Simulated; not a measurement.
# Ge2Cu2Se8Li4, r2SCAN: a self-consistent calculation at fixed positions

Program: an electronic-structure code (development build), plane waves with its own PAW datasets. The cell is a known structure type with other elements put in, at an estimated volume. It was generated, and needn't be a real material.

## Input

Lengths are in Å, energies in eV and positions fractional. Keys for the starting density, mixing and convergence are left out.

```yaml
crystal:
  lattice:
    - [6.48750723, 0.0, 0.0]
    - [0.0, 6.81329137, 0.0]
    - [-0.09988627, 0.0, 8.1753448]
  atoms:
    - { symbol: Ge, position: [0.8108, 0.3221, 0.0222] }
    - { symbol: Ge, position: [0.3108, 0.6779, 0.5222] }
    - { symbol: Cu, position: [0.3098, 0.1776, 0.7667] }
    - { symbol: Cu, position: [0.8098, 0.8224, 0.2667] }
    - { symbol: Se, position: [0.1709, 0.3152, 0.0132] }
    - { symbol: Se, position: [0.6709, 0.6848, 0.5132] }
    - { symbol: Se, position: [0.6824, 0.1812, 0.7831] }
    - { symbol: Se, position: [0.1824, 0.8188, 0.2831] }
    - { symbol: Se, position: [0.6945, 0.648, 0.0291] }
    - { symbol: Se, position: [0.1945, 0.352, 0.5291] }
    - { symbol: Se, position: [0.6965, 0.1572, 0.2561] }
    - { symbol: Se, position: [0.1965, 0.8428, 0.7561] }
    - { symbol: Li, position: [0.307, 0.173, 0.287] }
    - { symbol: Li, position: [0.807, 0.827, 0.787] }
    - { symbol: Li, position: [0.314, 0.672, 0.995] }
    - { symbol: Li, position: [0.814, 0.328, 0.495] }
kpoints:
  mp_grid: { grid: [3, 3, 3], shift: [0.0, 0.0, 0.5] }
magnetization:
  spin_polarized: false
scf:
  occupations: { method: fermi_dirac }
  lower_state_search: "off"
hamiltonian:
  pseudopotentials: { kind: paw }
  xc: r2scan
basis:
  ecutwfc: 500
```

## Result

- Free energy: -66524.7209 eV per cell, -4157.7951 eV per atom (its zero depends on the PAW datasets)
- Energy extrapolated to zero smearing: -66524.5379 eV per cell
- Valence electrons: 206
- k-points at the start of the run: 10
- Spin: not polarised

Electrons near each atom are the smooth valence density's integral over a sphere (radii in Å: Ge 1.40, Cu 1.40, Se 1.40, Li 1.40). The spheres may overlap, only waves up to 11 Å⁻¹ are summed, and the values aren't ionic charges.

| Atom | Electrons |
|---|---|
| Ge 1 | 13.16 |
| Ge 2 | 13.16 |
| Cu 3 | 18.55 |
| Cu 4 | 18.55 |
| Se 5 | 15.10 |
| Se 6 | 15.10 |
| Se 7 | 15.10 |
| Se 8 | 15.10 |
| Se 9 | 15.14 |
| Se 10 | 15.14 |
| Se 11 | 15.13 |
| Se 12 | 15.13 |
| Li 13 | 2.81 |
| Li 14 | 2.81 |
| Li 15 | 2.80 |
| Li 16 | 2.80 |

Long-wave Fourier components of the smooth valence density, as its integral over the cell times exp(-iG·r), in electrons:

| h k l | d, Å | Re | Im |
|---|---|---|---|
| 0 1 0 | 6.813 | 3.72 | 0.00 |
| 0 1 1 | 5.234 | 26.9 | -27.2 |
| 0 1 -1 | 5.234 | -26.9 | -27.2 |
| 1 0 -1 | 5.112 | -26.8 | 34.2 |
| 1 0 1 | 5.052 | 42.3 | 7.14 |
| 1 1 0 | 4.698 | -7.35 | 1.44 |
| 1 -1 0 | 4.698 | 7.35 | -1.44 |
| 1 1 -1 | 4.089 | -15.6 | -7.40 |
| 1 -1 -1 | 4.089 | -15.6 | -7.40 |
| 0 0 2 | 4.088 | -10.1 | 1.85 |
| 1 1 1 | 4.058 | 8.24 | -15.8 |
| 1 -1 1 | 4.058 | 8.24 | -15.8 |
| 0 1 2 | 3.505 | -70.6 | 17.8 |
| 0 1 -2 | 3.505 | -70.6 | -17.8 |

This state isn't known to be the ground state.
